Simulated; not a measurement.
# Te2Cs4O6, r2SCAN with spin-orbit coupling: a self-consistent calculation at fixed positions

Program: an electronic-structure code (development build), plane waves with its own PAW datasets. The cell is a known structure type with other elements put in, at an estimated volume. It was generated, and needn't be a real material.

## Input

Lengths are in Å, energies in eV and positions fractional. Keys for the starting density, mixing and convergence are left out.

```yaml
crystal:
  lattice:
    - [0.0, 6.599762, 0.0]
    - [5.723867, -3.299881, 0.0]
    - [0.0, 0.0, -7.628428]
  atoms:
    - { symbol: Te, position: [0.34, 0.68, 0.648] }
    - { symbol: Te, position: [0.66, 0.32, 0.352] }
    - { symbol: Cs, position: [0.666, 0.332, 0.875] }
    - { symbol: Cs, position: [0.334, 0.668, 0.125] }
    - { symbol: O, position: [0.766, 0.532, 0.546] }
    - { symbol: O, position: [0.234, 0.468, 0.454] }
    - { symbol: Cs, position: [0.0, 0.0, 0.5] }
    - { symbol: Cs, position: [0.0, 0.0, 0.0] }
    - { symbol: O, position: [0.19, 0.81, 0.781] }
    - { symbol: O, position: [0.38, 0.19, 0.219] }
    - { symbol: O, position: [0.81, 0.19, 0.219] }
    - { symbol: O, position: [0.62, 0.81, 0.781] }
kpoints:
  mp_grid: { grid: [3, 3, 3], shift: [0.0, 0.5, 0.5] }
magnetization:
  noncollinear: true
  spin_orbit: true
scf:
  occupations: { method: fermi_dirac, width: 0.0131 }
hamiltonian:
  pseudopotentials: { kind: paw_fr }
  xc: r2scan
basis:
  ecutwfc: 500
```

## Result

- Free energy: -40066.6550 eV per cell, -3338.8879 eV per atom (its zero depends on the PAW datasets)
- Energy extrapolated to zero smearing: -40066.6515 eV per cell
- Valence electrons: 104
- k-points at the start of the run: 10
- Spin: spinor wavefunctions, with every site's spin moment under 0.01 μB

Electrons near each atom are the smooth valence density's integral over a sphere (radii in Å: Te 1.40, Cs 1.40, O 0.95). The spheres may overlap, only waves up to 11 Å⁻¹ are summed, and the values aren't ionic charges.

| Atom | Electrons |
|---|---|
| Te 1 | 14.67 |
| Te 2 | 14.67 |
| Cs 3 | 6.71 |
| Cs 4 | 6.71 |
| O 5 | 5.64 |
| O 6 | 5.64 |
| Cs 7 | 6.74 |
| Cs 8 | 6.75 |
| O 9 | 5.68 |
| O 10 | 5.68 |
| O 11 | 5.68 |
| O 12 | 5.68 |

Long-wave Fourier components of the smooth valence density, as the integral over the cell of the density times exp(-iG·r), in electrons:

| h k l | d, Å | Re | Im |
|---|---|---|---|
| 0 0 1 | 7.628 | -13.6 | 0.00 |
| 0 1 0 | 5.724 | -7.41 | 0.00 |
| 1 0 0 | 5.718 | -10.8 | 0.00 |
| 1 -1 0 | 5.718 | -10.8 | 0.00 |
| 0 1 1 | 4.578 | -17.5 | 0.00 |
| 0 1 -1 | 4.578 | 45.9 | 0.00 |
| 1 0 1 | 4.575 | 11.3 | 0.00 |
| 1 0 -1 | 4.575 | -7.20 | 0.00 |
| 1 -1 1 | 4.575 | -7.20 | 0.00 |
| 1 -1 -1 | 4.575 | 11.3 | 0.00 |
| 0 0 2 | 3.814 | -7.73 | 0.00 |
| 1 1 0 | 3.304 | 32.0 | 0.00 |
| 1 -2 0 | 3.304 | 32.0 | 0.00 |
| 2 -1 0 | 3.300 | 26.5 | 0.00 |

A later search on this cell and these settings reached a state 57 meV per atom lower, so the state above isn't the ground state.
